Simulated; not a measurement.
# Sr2O2Au, PBEsol: a self-consistent calculation at fixed positions

Program: an electronic-structure code (development build), plane waves with its own PAW datasets. The cell is a known structure type with other elements put in, at an estimated volume. It was generated, and needn't be a real material.

## Input

Lengths are in Å, energies in eV and positions fractional. Keys for the starting density, mixing and convergence are left out.

```yaml
crystal:
  lattice:
    - [0.0, 3.554196, 0.0]
    - [3.554196, 0.0, 0.0]
    - [1.777098, 1.777098, -6.92511]
  atoms:
    - { symbol: Sr, position: [0.325, 0.325, 0.35] }
    - { symbol: Sr, position: [0.675, 0.675, 0.65] }
    - { symbol: O, position: [0.148, 0.148, 0.704] }
    - { symbol: O, position: [0.852, 0.852, 0.296] }
    - { symbol: Au, position: [0.0, 0.0, 0.0] }
kpoints:
  mp_grid: { grid: [5, 5, 3], shift: [0.0, 0.0, 0.0] }
magnetization:
  spin_polarized: false
scf:
  occupations: { method: tetrahedron }
  lower_state_search: "off"
hamiltonian:
  pseudopotentials: { kind: paw }
  xc: pbesol
basis:
  ecutwfc: 420
```

## Result

- Free energy: -21116.1390 eV per cell, -4223.2278 eV per atom (its zero depends on the PAW datasets)
- Valence electrons: 51
- k-points at the start of the run: 24
- Spin: not polarised

Electrons near each atom are the smooth valence density's integral over a sphere (radii in Å: Sr 1.40, O 0.95, Au 1.40). The spheres may overlap, only waves up to 11 Å⁻¹ are summed, and the values aren't ionic charges.

| Atom | Electrons |
|---|---|
| Sr 1 | 8.24 |
| Sr 2 | 8.24 |
| O 3 | 5.65 |
| O 4 | 5.65 |
| Au 5 | 17.92 |

Long-wave Fourier components of the smooth valence density, as its integral over the cell times exp(-iG·r), in electrons:

| h k l | d, Å | Re | Im |
|---|---|---|---|
| 0 0 1 | 6.925 | 4.21 | 0.00 |
| 0 0 2 | 3.463 | 1.71 | 0.00 |
| 0 1 0 | 3.443 | 13.8 | 0.00 |
| 0 1 1 | 3.443 | 13.8 | 0.00 |
| 1 0 0 | 3.443 | 13.8 | 0.00 |
| 1 0 1 | 3.443 | 13.8 | 0.00 |
| 0 1 2 | 2.816 | 11.4 | 0.00 |
| 0 1 -1 | 2.816 | 11.4 | 0.00 |
| 1 0 2 | 2.816 | 11.4 | 0.00 |
| 1 0 -1 | 2.816 | 11.4 | 0.00 |
| 1 1 1 | 2.513 | 24.7 | 0.00 |
| 1 -1 0 | 2.513 | 24.8 | 0.00 |
| 1 1 0 | 2.362 | 2.93 | 0.00 |
| 1 1 2 | 2.362 | 2.93 | 0.00 |

This state isn't known to be the ground state.
